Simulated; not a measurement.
# YSb, r2SCAN: a self-consistent calculation at fixed positions

Program: an electronic-structure code (development build), plane waves with its own PAW datasets. The cell is a known structure type with other elements put in, at an estimated volume. It was generated, and needn't be a real material.

## Input

Lengths are in Å, energies in eV and positions fractional. Keys for the starting density, mixing and convergence are left out.

```yaml
crystal:
  lattice:
    - [0.0, 3.022402, 3.022402]
    - [3.022402, 0.0, 3.022402]
    - [3.022402, 3.022402, 0.0]
  atoms:
    - { symbol: "Y", position: [0.0, 0.0, 0.0] }
    - { symbol: Sb, position: [0.5, 0.5, 0.5] }
kpoints:
  mp_grid: { grid: [5, 5, 5], shift: [0.0, 0.0, 0.0] }
magnetization:
  spin_polarized: false
scf:
  occupations: { method: fermi_dirac }
  lower_state_search: "off"
hamiltonian:
  pseudopotentials: { kind: paw }
  xc: r2scan
basis:
  ecutwfc: 500
```

## Result

- Free energy: -10361.5835 eV per cell, -5180.7918 eV per atom (its zero depends on the PAW datasets)
- Energy extrapolated to zero smearing: -10361.5774 eV per cell
- Valence electrons: 26
- k-points at the start of the run: 10
- Spin: not polarised

Electrons near each atom are the smooth valence density's integral over a sphere (radii in Å: Y 1.40, Sb 1.40). The spheres may overlap, only waves up to 11 Å⁻¹ are summed, and the values aren't ionic charges.

| Atom | Electrons |
|---|---|
| Y 1 | 8.86 |
| Sb 2 | 13.42 |

Long-wave Fourier components of the smooth valence density, as its integral over the cell times exp(-iG·r), in electrons:

| h k l | d, Å | Re | Im |
|---|---|---|---|
| 1 1 1 | 3.490 | -3.98 | 0.00 |
| 0 1 0 | 3.490 | -3.98 | 0.00 |
| 1 0 0 | 3.490 | -3.98 | 0.00 |
| 0 0 1 | 3.490 | -3.98 | 0.00 |
| 0 1 1 | 3.022 | 14.2 | 0.00 |
| 1 0 1 | 3.022 | 14.2 | 0.00 |
| 1 1 0 | 3.022 | 14.2 | 0.00 |
| 0 1 -1 | 2.137 | 9.50 | 0.00 |
| 1 0 -1 | 2.137 | 9.50 | 0.00 |
| 1 1 2 | 2.137 | 9.50 | 0.00 |
| 1 2 1 | 2.137 | 9.50 | 0.00 |
| 1 -1 0 | 2.137 | 9.50 | 0.00 |
| 2 1 1 | 2.137 | 9.50 | 0.00 |
| 0 2 1 | 1.823 | -2.78 | 0.00 |

This state isn't known to be the ground state.
